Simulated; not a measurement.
# CuZn3F12K4, r2SCAN: a self-consistent calculation at fixed positions

Program: an electronic-structure code (development build), plane waves with its own PAW datasets. The cell is a crystal's, with a point defect. It was generated, and needn't be a real material.

## Input

Lengths are in Å, energies in eV and positions fractional. Keys for the starting density, mixing and convergence are left out.

```yaml
crystal:
  lattice:
    - [4.07083763, 4.07083763, 0.0]
    - [-4.07083763, 4.07083763, 0.0]
    - [0.0, 0.0, 8.14167525]
  atoms:
    - { symbol: Cu, position: [0.0, 0.0, 0.0], spin: -0.53 }
    - { symbol: Zn, position: [0.0, 0.0, 0.5] }
    - { symbol: Zn, position: [0.5, 0.5, 0.0] }
    - { symbol: Zn, position: [0.5, 0.5, 0.5] }
    - { symbol: F, position: [0.25, 0.75, 0.0] }
    - { symbol: F, position: [0.25, 0.75, 0.5] }
    - { symbol: F, position: [0.75, 0.25, 0.0] }
    - { symbol: F, position: [0.75, 0.25, 0.5] }
    - { symbol: F, position: [0.25, 0.25, 0.0] }
    - { symbol: F, position: [0.25, 0.25, 0.5] }
    - { symbol: F, position: [0.75, 0.75, 0.0] }
    - { symbol: F, position: [0.75, 0.75, 0.5] }
    - { symbol: F, position: [0.0, 0.0, 0.25] }
    - { symbol: F, position: [0.0, 0.0, 0.75] }
    - { symbol: F, position: [0.5, 0.5, 0.25] }
    - { symbol: F, position: [0.5, 0.5, 0.75] }
    - { symbol: K, position: [0.5, 0.0, 0.25] }
    - { symbol: K, position: [0.5, 0.0, 0.75] }
    - { symbol: K, position: [0.0, 0.5, 0.25] }
    - { symbol: K, position: [0.0, 0.5, 0.75] }
kpoints:
  mp_grid: { grid: [3, 3, 3], shift: [0.5, 0.5, 0.0] }
magnetization:
  spin_polarized: true
scf:
  occupations: { method: fermi_dirac, width: 0.0653 }
  lower_state_search: "off"
hamiltonian:
  pseudopotentials: { kind: paw }
  xc: r2scan
basis:
  ecutwfc: 500
total_charge: 1
```

## Result

- Free energy: -32518.7438 eV per cell, -1625.9372 eV per atom (its zero depends on the PAW datasets)
- Valence electrons: 174
- Spin: collinear
- Total spin moment of the cell: about -1.9 μB

Electrons near each atom are the smooth valence density's integral over a sphere (radii in Å: Cu 1.40, Zn 1.40, F 0.96, K 1.40). The spheres may overlap, only waves up to 11 Å⁻¹ are summed, and the values aren't ionic charges. The spin moments are the program's own, from other spheres that don't overlap.

| Atom | Electrons | Spin moment, μB |
|---|---|---|
| Cu 1 | 18.38 | -1.05 |
| Zn 2 | 11.44 | -0.06 |
| Zn 3 | 11.43 | -0.07 |
| Zn 4 | 11.45 | -0.04 |
| F 5 | 6.71 | -0.10 |
| F 6 | 6.73 | -0.02 |
| F 7 | 6.71 | -0.10 |
| F 8 | 6.73 | -0.02 |
| F 9 | 6.71 | -0.10 |
| F 10 | 6.73 | -0.02 |
| F 11 | 6.71 | -0.10 |
| F 12 | 6.73 | -0.02 |
| F 13 | 6.71 | -0.11 |
| F 14 | 6.71 | -0.11 |
| F 15 | 6.73 | -0.04 |
| F 16 | 6.73 | -0.04 |
| K 17 | 7.84 | 0.00 |
| K 18 | 7.84 | 0.00 |
| K 19 | 7.84 | 0.00 |
| K 20 | 7.84 | 0.00 |

Long-wave Fourier components of the smooth valence density, as its integral over the cell times exp(-iG·r), in electrons:

| h k l | d, Å | Re | Im |
|---|---|---|---|
| 0 0 1 | 8.142 | 6.71 | 0.00 |
| 0 1 0 | 5.757 | 6.62 | 0.00 |
| 1 0 0 | 5.757 | 6.62 | 0.00 |
| 0 1 1 | 4.701 | 6.53 | 0.00 |
| 0 1 -1 | 4.701 | 6.53 | 0.00 |
| 1 0 1 | 4.701 | 6.53 | 0.00 |
| 1 0 -1 | 4.701 | 6.53 | 0.00 |
| 1 1 0 | 4.071 | 43.8 | 0.00 |
| 1 -1 0 | 4.071 | 43.8 | 0.00 |
| 0 0 2 | 4.071 | 43.8 | 0.00 |
| 1 1 1 | 3.641 | 6.21 | 0.00 |
| 1 1 -1 | 3.641 | 6.21 | 0.00 |
| 1 -1 1 | 3.641 | 6.21 | 0.00 |
| 1 -1 -1 | 3.641 | 6.21 | 0.00 |

This state isn't known to be the ground state.
